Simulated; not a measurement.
# Si3AlCe, PBE: a self-consistent calculation at fixed positions

Program: an electronic-structure code (development build), plane waves with its own PAW datasets. The cell is a known structure type with other elements put in, then strained and with its atoms displaced. It was generated, and needn't be a real material.

## Input

Lengths are in Å, energies in eV and positions fractional. Keys for the starting density, mixing and convergence are left out.

```yaml
crystal:
  lattice:
    - [4.351034, 0.012478, 0.022508]
    - [0.012478, 4.31895, -0.042317]
    - [0.022508, -0.042317, 4.377003]
  atoms:
    - { symbol: Si, position: [0.487953, 0.467001, 0.009366] }
    - { symbol: Si, position: [0.01958, 0.501475, 0.527827] }
    - { symbol: Si, position: [0.496517, 0.982727, 0.523798] }
    - { symbol: Al, position: [0.522657, 0.497025, 0.517049] }
    - { symbol: Ce, position: [0.990253, 0.00354, 0.988398] }
kpoints:
  mp_grid: { grid: [4, 4, 4], shift: [0.0, 0.5, 0.5] }
magnetization:
  spin_polarized: false
scf:
  occupations: { method: fermi_dirac }
  lower_state_search: "off"
hamiltonian:
  pseudopotentials: { kind: paw }
  xc: pbe
basis:
  ecutwfc: 420
```

## Result

- Free energy: -9017.5245 eV per cell, -1803.5049 eV per atom (its zero depends on the PAW datasets)
- Energy extrapolated to zero smearing: -9017.4647 eV per cell
- Valence electrons: 27
- k-points at the start of the run: 32
- Spin: not polarised

Electrons near each atom are the smooth valence density's integral over a sphere (radii in Å: Si 1.40, Al 1.40, Ce 1.40). The spheres may overlap, only waves up to 11 Å⁻¹ are summed, and the values aren't ionic charges.

| Atom | Electrons |
|---|---|
| Si 1 | 3.62 |
| Si 2 | 3.66 |
| Si 3 | 3.66 |
| Al 4 | 3.60 |
| Ce 5 | 9.46 |

Long-wave Fourier components of the smooth valence density, as its integral over the cell times exp(-iG·r), in electrons:

| h k l | d, Å | Re | Im |
|---|---|---|---|
| 0 0 1 | 4.376 | 3.73 | 1.33 |
| 1 0 0 | 4.351 | 3.67 | 0.19 |
| 0 1 0 | 4.318 | 3.68 | -0.39 |
| 0 1 -1 | 3.104 | 4.35 | -0.86 |
| 1 0 1 | 3.102 | 4.25 | 0.69 |
| 1 1 0 | 3.074 | 4.16 | 0.41 |
| 1 0 -1 | 3.070 | 4.19 | -0.13 |
| 1 -1 0 | 3.056 | 4.12 | 0.40 |
| 0 1 1 | 3.044 | 4.11 | -0.17 |
| 1 -1 1 | 2.531 | 4.64 | 0.15 |
| 1 1 -1 | 2.523 | 4.62 | 0.26 |
| 1 1 1 | 2.508 | 4.52 | 0.37 |
| 1 -1 -1 | 2.481 | 4.41 | 0.03 |
| 0 0 2 | 2.188 | 2.64 | 0.14 |

This state isn't known to be the ground state.
